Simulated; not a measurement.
# Na2Y2Rh2Te6, a composed functional: a self-consistent calculation at fixed positions

Program: an electronic-structure code (development build), plane waves with its own PAW datasets. The cell is a known structure type with other elements put in, then strained and with its atoms displaced. It was generated, and needn't be a real material.

## Input

Lengths are in Å, energies in eV and positions fractional. Keys for the starting density, mixing and convergence are left out.

```yaml
crystal:
  lattice:
    - [4.237866, -0.028173, -0.019864]
    - [2.172601, -7.948153, 0.011839]
    - [0.052577, 0.030251, -11.150574]
  atoms:
    - { symbol: Na, position: [0.723939, 0.513546, 0.754551] }
    - { symbol: Na, position: [0.261516, 0.483933, 0.250043] }
    - { symbol: "Y", position: [0.994793, 0.006262, 0.001662] }
    - { symbol: "Y", position: [0.013549, 0.00139, 0.501365] }
    - { symbol: Rh, position: [0.444057, 0.087825, 0.750237] }
    - { symbol: Rh, position: [0.556459, 0.923475, 0.2527] }
    - { symbol: Te, position: [0.37664, 0.237934, 0.943212] }
    - { symbol: Te, position: [0.624073, 0.756632, 0.444264] }
    - { symbol: Te, position: [0.639269, 0.751048, 0.057634] }
    - { symbol: Te, position: [0.382646, 0.251318, 0.557261] }
    - { symbol: Te, position: [0.057935, 0.888666, 0.742895] }
    - { symbol: Te, position: [0.940349, 0.123968, 0.242681] }
kpoints:
  mp_grid: { grid: [5, 3, 2], shift: [0.5, 0.0, 0.5] }
magnetization:
  spin_polarized: false
scf:
  occupations: { method: gaussian, width: 0.213 }
  lower_state_search: "off"
hamiltonian:
  pseudopotentials: { kind: paw }
  xc: { exchange: b88, correlation: pbe }
basis:
  ecutwfc: 420
```

## Result

- Free energy: -65557.6786 eV per cell, -5463.1399 eV per atom (its zero depends on the PAW datasets)
- Energy extrapolated to zero smearing: -65557.5576 eV per cell
- Valence electrons: 170
- k-points at the start of the run: 15
- Spin: not polarised

Electrons near each atom are the smooth valence density's integral over a sphere (radii in Å: Na 1.40, Y 1.40, Rh 1.40, Te 1.40). The spheres may overlap, only waves up to 11 Å⁻¹ are summed, and the values aren't ionic charges.

| Atom | Electrons |
|---|---|
| Na 1 | 8.07 |
| Na 2 | 8.08 |
| Y 3 | 9.01 |
| Y 4 | 8.99 |
| Rh 5 | 16.38 |
| Rh 6 | 16.30 |
| Te 7 | 14.32 |
| Te 8 | 14.26 |
| Te 9 | 14.22 |
| Te 10 | 14.25 |
| Te 11 | 14.24 |
| Te 12 | 14.24 |

Long-wave Fourier components of the smooth valence density, as its integral over the cell times exp(-iG·r), in electrons:

| h k l | d, Å | Re | Im |
|---|---|---|---|
| 0 0 1 | 11.150 | -0.04 | 0.03 |
| 0 1 0 | 7.933 | 53.4 | -2.39 |
| 0 1 -1 | 6.481 | -14.2 | -1.55 |
| 0 1 1 | 6.447 | 14.6 | -0.96 |
| 0 0 2 | 5.575 | -14.1 | -2.08 |
| 0 1 -2 | 4.573 | -10.9 | 2.40 |
| 0 1 2 | 4.550 | -11.2 | 0.47 |
| 1 1 0 | 4.108 | -23.9 | 0.55 |
| 1 0 0 | 4.080 | -23.3 | 0.87 |
| 0 2 0 | 3.967 | -2.92 | -1.97 |
| 1 1 1 | 3.864 | -9.88 | 1.15 |
| 1 0 1 | 3.845 | 15.2 | 0.56 |
| 1 1 -1 | 3.845 | 7.70 | -1.86 |
| 1 0 -1 | 3.819 | -12.7 | 2.73 |

This state isn't known to be the ground state.
